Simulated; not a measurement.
# SiCo2Fe, revPBE: a self-consistent calculation at fixed positions

Program: an electronic-structure code (development build), plane waves with its own PAW datasets. The cell is a known structure type with other elements put in, at an estimated volume. It was generated, and needn't be a real material.

## Input

Lengths are in Å, energies in eV and positions fractional. Keys for the starting density, mixing and convergence are left out.

```yaml
crystal:
  lattice:
    - [0.0, 2.79076335, 2.79076335]
    - [2.79076335, 0.0, 2.79076335]
    - [2.79076335, 2.79076335, 0.0]
  atoms:
    - { symbol: Si, position: [0.5, 0.5, 0.5] }
    - { symbol: Co, position: [0.25, 0.25, 0.25] }
    - { symbol: Co, position: [0.75, 0.75, 0.75] }
    - { symbol: Fe, position: [0.0, 0.0, 0.0] }
kpoints:
  mp_grid: { grid: [6, 6, 6], shift: [0.0, 0.0, 0.0] }
magnetization:
  spin_polarized: false
scf:
  occupations: { method: fermi_dirac, width: 0.031 }
  lower_state_search: "off"
hamiltonian:
  pseudopotentials: { kind: paw }
  xc: revpbe
basis:
  ecutwfc: 420
```

## Result

- Free energy: -15381.2232 eV per cell, -3845.3058 eV per atom (its zero depends on the PAW datasets)
- Energy extrapolated to zero smearing: -15381.1971 eV per cell
- Valence electrons: 54
- k-points at the start of the run: 16
- Spin: not polarised

Electrons near each atom are the smooth valence density's integral over a sphere (radii in Å: Si 1.40, Co 1.39, Fe 1.40). The spheres may overlap, only waves up to 11 Å⁻¹ are summed, and the values aren't ionic charges.

| Atom | Electrons |
|---|---|
| Si 1 | 3.80 |
| Co 2 | 17.12 |
| Co 3 | 17.12 |
| Fe 4 | 16.10 |

Long-wave Fourier components of the smooth valence density, as its integral over the cell times exp(-iG·r), in electrons:

| h k l | d, Å | Re | Im |
|---|---|---|---|
| 1 1 1 | 3.223 | 10.6 | 0.00 |
| 0 0 1 | 3.223 | 10.6 | 0.00 |
| 0 1 0 | 3.223 | 10.6 | 0.00 |
| 1 0 0 | 3.223 | 10.6 | 0.00 |
| 0 1 1 | 2.791 | -12.5 | 0.00 |
| 1 0 1 | 2.791 | -12.5 | 0.00 |
| 1 1 0 | 2.791 | -12.5 | 0.00 |
| 0 1 -1 | 1.973 | 27.1 | 0.00 |
| 1 0 -1 | 1.973 | 27.1 | 0.00 |
| 1 1 2 | 1.973 | 27.1 | 0.00 |
| 1 2 1 | 1.973 | 27.1 | 0.00 |
| 1 -1 0 | 1.973 | 27.1 | 0.00 |
| 2 1 1 | 1.973 | 27.1 | 0.00 |
| 1 2 2 | 1.683 | 7.10 | 0.00 |

This state isn't known to be the ground state.
